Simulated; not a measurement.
# Rb4As4Si2, a composed functional: a self-consistent calculation at fixed positions

Program: an electronic-structure code (development build), plane waves with its own PAW datasets. The cell is a known structure type with other elements put in, at an estimated volume, with no exact symmetry. It was generated, and needn't be a real material.

## Input

Lengths are in Å, energies in eV and positions fractional. Keys for the starting density, mixing and convergence are left out.

```yaml
crystal:
  lattice:
    - [6.99344765, -0.01499224, -0.01985813]
    - [3.51245742, -7.30534243, -0.06527272]
    - [0.01726916, -0.0458585, -6.04497248]
  atoms:
    - { symbol: Rb, position: [0.386766, 0.188835, 0.750741] }
    - { symbol: Rb, position: [0.574085, 0.824361, 0.249773] }
    - { symbol: Rb, position: [0.792318, 0.414262, 0.749089] }
    - { symbol: Rb, position: [0.217436, 0.582288, 0.226463] }
    - { symbol: As, position: [0.281076, 0.79785, 0.752948] }
    - { symbol: As, position: [0.713693, 0.204522, 0.243863] }
    - { symbol: As, position: [0.080138, 0.211045, 0.239975] }
    - { symbol: As, position: [0.91413, 0.800785, 0.750002] }
    - { symbol: Si, position: [0.000483, 0.008425, 0.995119] }
    - { symbol: Si, position: [0.009294, 0.997774, 0.502358] }
kpoints:
  mp_grid: { grid: [3, 3, 3], shift: [0.5, 0.5, 0.0] }
magnetization:
  spin_polarized: false
scf:
  occupations: { method: fermi_dirac }
  lower_state_search: "off"
hamiltonian:
  pseudopotentials: { kind: paw }
  xc: { exchange: rpw86, correlation: pbe }
basis:
  ecutwfc: 420
```

## Result

- Free energy: -34066.0697 eV per cell, -3406.6070 eV per atom (its zero depends on the PAW datasets)
- Energy extrapolated to zero smearing: -34065.9847 eV per cell
- Valence electrons: 104
- k-points at the start of the run: 14
- Spin: not polarised

Electrons near each atom are the smooth valence density's integral over a sphere (radii in Å: Rb 1.40, As 1.40, Si 1.40). The spheres may overlap, only waves up to 11 Å⁻¹ are summed, and the values aren't ionic charges.

| Atom | Electrons |
|---|---|
| Rb 1 | 7.45 |
| Rb 2 | 7.45 |
| Rb 3 | 7.49 |
| Rb 4 | 7.48 |
| As 5 | 14.15 |
| As 6 | 14.08 |
| As 7 | 14.09 |
| As 8 | 14.09 |
| Si 9 | 3.38 |
| Si 10 | 3.36 |

Long-wave Fourier components of the smooth valence density, as its integral over the cell times exp(-iG·r), in electrons:

| h k l | d, Å | Re | Im |
|---|---|---|---|
| 0 1 0 | 7.297 | 15.4 | -0.89 |
| 1 1 0 | 6.317 | 15.4 | -1.04 |
| 1 0 0 | 6.296 | 15.4 | -1.42 |
| 0 0 1 | 6.044 | 2.67 | 0.24 |
| 0 1 1 | 4.690 | -30.9 | 0.01 |
| 0 1 -1 | 4.621 | 30.1 | -1.44 |
| 1 1 1 | 4.393 | -6.09 | 0.18 |
| 1 0 -1 | 4.364 | -5.99 | -2.40 |
| 1 0 1 | 4.357 | 7.33 | 0.56 |
| 1 1 -1 | 4.342 | 7.36 | 0.28 |
| 1 2 0 | 4.002 | -9.51 | 1.21 |
| 1 -1 0 | 3.986 | -8.63 | 0.93 |
| 0 2 0 | 3.649 | -36.1 | 2.23 |
| 2 1 0 | 3.497 | -7.66 | 0.91 |

This state isn't known to be the ground state.
